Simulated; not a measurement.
# Ir3PdP2, LDA: a self-consistent calculation at fixed positions

Program: an electronic-structure code (development build), plane waves with its own PAW datasets. The cell is a crystal's, with a point defect. It was generated, and needn't be a real material.

## Input

Lengths are in Å, energies in eV and positions fractional. Keys for the starting density, mixing and convergence are left out.

```yaml
crystal:
  lattice:
    - [-2.739837, 5.569582, 2.825007]
    - [2.775675, 0.03384, 2.793166]
    - [2.783623, 2.793738, 0.025892]
  atoms:
    - { symbol: Ir, position: [0.124653, 0.355556, 0.280399], spin: 1, spin_axis: [-0.20986, -0.49028, -0.84592] }
    - { symbol: Ir, position: [0.623569, 0.8464, 0.207223], spin: 1, spin_axis: [0.2885, -0.83968, -0.46011] }
    - { symbol: Pd, position: [0.3769, 0.128297, 0.7368], spin: 1, spin_axis: [0.9343, 0.01643, -0.3561] }
    - { symbol: Ir, position: [0.873974, 0.682018, 0.752365], spin: 1, spin_axis: [0.07296, -0.95289, 0.29442] }
    - { symbol: P, position: [0.019084, 0.993081, 0.985218] }
    - { symbol: P, position: [0.48221, 0.484141, 0.074342] }
kpoints:
  mp_grid: { grid: [3, 5, 6], shift: [0.5, 0.5, 0.0] }
magnetization:
  noncollinear: true
  spin_orbit: false
scf:
  occupations: { method: fermi_dirac }
hamiltonian:
  pseudopotentials: { kind: paw }
  xc: lda
basis:
  ecutwfc: 420
```

## Result

- Free energy: -43286.9808 eV per cell, -7214.4968 eV per atom (its zero depends on the PAW datasets)
- Energy extrapolated to zero smearing: -43286.9393 eV per cell
- Valence electrons: 79
- k-points at the start of the run: 90
- Spin: spinor wavefunctions, with every site's spin moment under 0.01 μB

Electrons near each atom are the smooth valence density's integral over a sphere (radii in Å: Ir 1.40, Pd 1.40, P 1.39). The spheres may overlap, only waves up to 11 Å⁻¹ are summed, and the values aren't ionic charges.

| Atom | Electrons |
|---|---|
| Ir 1 | 16.45 |
| Ir 2 | 16.46 |
| Pd 3 | 17.94 |
| Ir 4 | 16.39 |
| P 5 | 5.75 |
| P 6 | 6.04 |

Long-wave Fourier components of the smooth valence density, as its integral over the cell times exp(-iG·r), in electrons:

| h k l | d, Å | Re | Im |
|---|---|---|---|
| 1 0 0 | 6.424 | -1.15 | -1.62 |
| 0 1 1 | 3.361 | 1.55 | 10.9 |
| 1 0 1 | 3.347 | -1.84 | 3.81 |
| 0 1 0 | 3.346 | 3.64 | 1.23 |
| 1 1 1 | 3.240 | -3.37 | -2.49 |
| 2 0 0 | 3.212 | 4.25 | 1.56 |
| 0 0 1 | 3.200 | 3.61 | 1.43 |
| 1 -1 0 | 3.188 | 10.8 | -1.44 |
| 1 1 0 | 2.788 | -34.9 | 0.88 |
| 2 0 1 | 2.780 | -35.0 | -2.14 |
| 1 -1 -1 | 2.771 | -34.0 | 1.01 |
| 2 1 1 | 2.578 | -0.24 | -3.24 |
| 1 0 -1 | 2.544 | -2.77 | 3.82 |
| 2 -1 0 | 2.532 | 0.27 | 3.55 |

This state isn't known to be the ground state.
